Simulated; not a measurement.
# CeRuSi2, LDA: a self-consistent calculation at fixed positions

Program: an electronic-structure code (development build), plane waves with its own PAW datasets. The cell is a known structure type with other elements put in, at an estimated volume. It was generated, and needn't be a real material.

## Input

Lengths are in Å, energies in eV and positions fractional. Keys for the starting density, mixing and convergence are left out.

```yaml
crystal:
  lattice:
    - [0.0, 3.52008656, 3.52008656]
    - [3.52008656, 0.0, 3.52008656]
    - [3.52008656, 3.52008656, 0.0]
  atoms:
    - { symbol: Ce, position: [0.5, 0.5, 0.5], spin: 1, spin_axis: [1.0, 0.0, 0.0] }
    - { symbol: Ru, position: [0.0, 0.0, 0.0], spin: 2, spin_axis: [1.0, 0.0, 0.0] }
    - { symbol: Si, position: [0.25, 0.25, 0.25] }
    - { symbol: Si, position: [0.75, 0.75, 0.75] }
kpoints:
  mp_grid: { grid: [5, 5, 5], shift: [0.0, 0.0, 0.0] }
magnetization:
  noncollinear: true
  spin_orbit: false
  spin_spiral: { q: [0.2, 0.0, 0.0] }
scf:
  occupations: { method: fermi_dirac }
hamiltonian:
  pseudopotentials: { kind: paw }
  xc: lda
basis:
  ecutwfc: 420
```

## Result

- Free energy: -13372.4392 eV per cell, -3343.1098 eV per atom (its zero depends on the PAW datasets)
- Energy extrapolated to zero smearing: -13372.3355 eV per cell
- Valence electrons: 36
- k-points at the start of the run: 19
- Spin: spinor wavefunctions

Electrons near each atom are the smooth valence density's integral over a sphere (radii in Å: Ce 1.40, Ru 1.40, Si 1.40). The spheres may overlap, only waves up to 11 Å⁻¹ are summed, and the values aren't ionic charges. The spin moments are the program's own, under a smooth weight round each atom that overlaps its neighbours', so an atom can show some of a neighbour's spin and they needn't add up to the total. Each is in the spiral's frame at its atom.

| Atom | Electrons | Spin moment (x, y, z), μB |
|---|---|---|
| Ce 1 | 9.35 | 0.32, -0.01, 0.00 |
| Ru 2 | 14.70 | -0.02, 0.00, 0.00 |
| Si 3 | 3.01 | 0.00, 0.00, 0.00 |
| Si 4 | 3.01 | 0.00, 0.00, 0.00 |

Long-wave Fourier components of the smooth valence density, as the integral over the cell of the density times exp(-iG·r), in electrons:

| h k l | d, Å | Re | Im |
|---|---|---|---|
| 0 0 1 | 4.065 | 5.19 | 0.00 |
| 0 1 0 | 4.065 | 5.19 | 0.00 |
| 1 0 0 | 4.065 | 5.19 | 0.00 |
| 1 1 1 | 4.065 | 5.19 | 0.00 |
| 0 1 1 | 3.520 | 13.7 | 0.00 |
| 1 0 1 | 3.520 | 13.7 | 0.00 |
| 1 1 0 | 3.520 | 13.7 | 0.00 |
| 0 1 -1 | 2.489 | 11.9 | 0.00 |
| 1 0 -1 | 2.489 | 11.9 | 0.00 |
| 1 1 2 | 2.489 | 11.9 | 0.00 |
| 1 -1 0 | 2.489 | 11.9 | 0.00 |
| 1 2 1 | 2.489 | 11.9 | 0.00 |
| 2 1 1 | 2.489 | 11.9 | 0.00 |
| 0 1 2 | 2.123 | 4.31 | 0.00 |

This state isn't known to be the ground state. An open f shell has many self-consistent states, and a run often ends in a higher one.
